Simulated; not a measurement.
# Sb2Au2Na4, a composed functional: a self-consistent calculation at fixed positions

Program: an electronic-structure code (development build), plane waves with its own PAW datasets. The cell is strained, with displaced atoms. It was generated, and needn't be a real material.

## Input

Lengths are in Å, energies in eV and positions fractional. Keys for the starting density, mixing and convergence are left out.

```yaml
crystal:
  lattice:
    - [4.592141, 3.727707, 0.040518]
    - [4.602355, -3.74024, 0.019713]
    - [-0.037914, -0.01607, -5.741023]
  atoms:
    - { symbol: Sb, position: [0.222839, 0.777788, 0.735035] }
    - { symbol: Sb, position: [0.794237, 0.168256, 0.23329] }
    - { symbol: Au, position: [0.513446, 0.524583, 0.005544] }
    - { symbol: Au, position: [0.481679, 0.49343, 0.499545] }
    - { symbol: Na, position: [0.700723, 0.982659, 0.769974] }
    - { symbol: Na, position: [0.370734, 0.031728, 0.254394] }
    - { symbol: Na, position: [0.97693, 0.650286, 0.240804] }
    - { symbol: Na, position: [0.989712, 0.315009, 0.729907] }
kpoints:
  mp_grid: { grid: [3, 3, 3], shift: [0.5, 0.0, 0.0] }
magnetization:
  spin_polarized: false
scf:
  occupations: { method: fermi_dirac }
  lower_state_search: "off"
hamiltonian:
  pseudopotentials: { kind: paw }
  xc: { exchange: r2scan, correlation: pbe }
basis:
  ecutwfc: 500
```

## Result

- Free energy: -45278.9132 eV per cell, -5659.8642 eV per atom (its zero depends on the PAW datasets)
- Energy extrapolated to zero smearing: -45278.9107 eV per cell
- Valence electrons: 104
- k-points at the start of the run: 14
- Spin: not polarised

Electrons near each atom are the smooth valence density's integral over a sphere (radii in Å: Sb 1.40, Au 1.40, Na 1.40). The spheres may overlap, only waves up to 11 Å⁻¹ are summed, and the values aren't ionic charges.

| Atom | Electrons |
|---|---|
| Sb 1 | 13.36 |
| Sb 2 | 13.24 |
| Au 3 | 17.93 |
| Au 4 | 17.96 |
| Na 5 | 8.28 |
| Na 6 | 8.29 |
| Na 7 | 8.24 |
| Na 8 | 8.25 |

Long-wave Fourier components of the smooth valence density, as the integral over the cell of the density times exp(-iG·r), in electrons:

| h k l | d, Å | Re | Im |
|---|---|---|---|
| 0 1 0 | 5.804 | -16.4 | 1.72 |
| 1 0 0 | 5.789 | -19.2 | 2.71 |
| 0 0 1 | 5.741 | 0.38 | -0.77 |
| 1 1 0 | 4.597 | 36.0 | 2.32 |
| 1 0 -1 | 4.102 | -10.4 | 3.86 |
| 0 1 -1 | 4.090 | 11.4 | 3.69 |
| 0 1 1 | 4.074 | -8.55 | 0.65 |
| 1 0 1 | 4.051 | 9.15 | 8.35 |
| 1 -1 0 | 3.734 | -1.62 | 6.94 |
| 1 1 -1 | 3.611 | -3.84 | -8.28 |
| 1 1 1 | 3.565 | 3.14 | 2.37 |
| 1 -1 -1 | 3.138 | 14.7 | 1.13 |
| 1 -1 1 | 3.122 | -14.1 | 0.51 |
| 0 2 0 | 2.902 | 15.6 | -9.58 |

This state isn't known to be the ground state.
